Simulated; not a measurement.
# VW, PBE: a self-consistent calculation at fixed positions

Program: an electronic-structure code (development build), plane waves with its own PAW datasets. The cell is a known structure type with other elements put in, then strained and with its atoms displaced. It was generated, and needn't be a real material.

## Input

Lengths are in Å, energies in eV and positions fractional. Keys for the starting density, mixing and convergence are left out.

```yaml
crystal:
  lattice:
    - [3.025628, -0.027501, 0.00403]
    - [-0.027501, 3.108836, 0.043684]
    - [0.00403, 0.043684, 3.009529]
  atoms:
    - { symbol: V, position: [0.007145, 0.014427, 0.989953] }
    - { symbol: W, position: [0.518425, 0.514478, 0.504559] }
kpoints:
  mp_grid: { grid: [6, 6, 6], shift: [0.0, 0.0, 0.0] }
magnetization:
  spin_polarized: false
scf:
  occupations: { method: fermi_dirac }
  lower_state_search: "off"
hamiltonian:
  pseudopotentials: { kind: paw }
  xc: pbe
basis:
  ecutwfc: 420
```

## Result

- Free energy: -13297.3490 eV per cell, -6648.6745 eV per atom (its zero depends on the PAW datasets)
- Energy extrapolated to zero smearing: -13297.3255 eV per cell
- Valence electrons: 27
- k-points at the start of the run: 112
- Spin: not polarised

Electrons near each atom are the smooth valence density's integral over a sphere (radii in Å: V 1.40, W 1.40). The spheres may overlap, only waves up to 11 Å⁻¹ are summed, and the values aren't ionic charges.

| Atom | Electrons |
|---|---|
| V 1 | 12.76 |
| W 2 | 12.71 |

Long-wave Fourier components of the smooth valence density, as its integral over the cell times exp(-iG·r), in electrons:

| h k l | d, Å | Re | Im |
|---|---|---|---|
| 0 1 0 | 3.107 | 0.94 | -0.08 |
| 1 0 0 | 3.025 | 1.05 | 0.48 |
| 0 0 1 | 3.009 | 1.00 | 0.75 |
| 0 1 1 | 2.193 | 10.9 | -0.72 |
| 1 -1 0 | 2.187 | 10.9 | 0.17 |
| 1 1 0 | 2.148 | 10.4 | -1.74 |
| 1 0 1 | 2.136 | 10.5 | -0.52 |
| 0 1 -1 | 2.131 | 10.4 | -1.20 |
| 1 0 -1 | 2.130 | 10.4 | -1.04 |
| 1 -1 -1 | 1.784 | 1.88 | -0.10 |
| 1 1 1 | 1.767 | 1.95 | 0.33 |
| 1 -1 1 | 1.754 | 1.86 | 0.67 |
| 1 1 -1 | 1.730 | 1.85 | -0.43 |
| 0 2 0 | 1.554 | 5.87 | -1.08 |

This state isn't known to be the ground state.
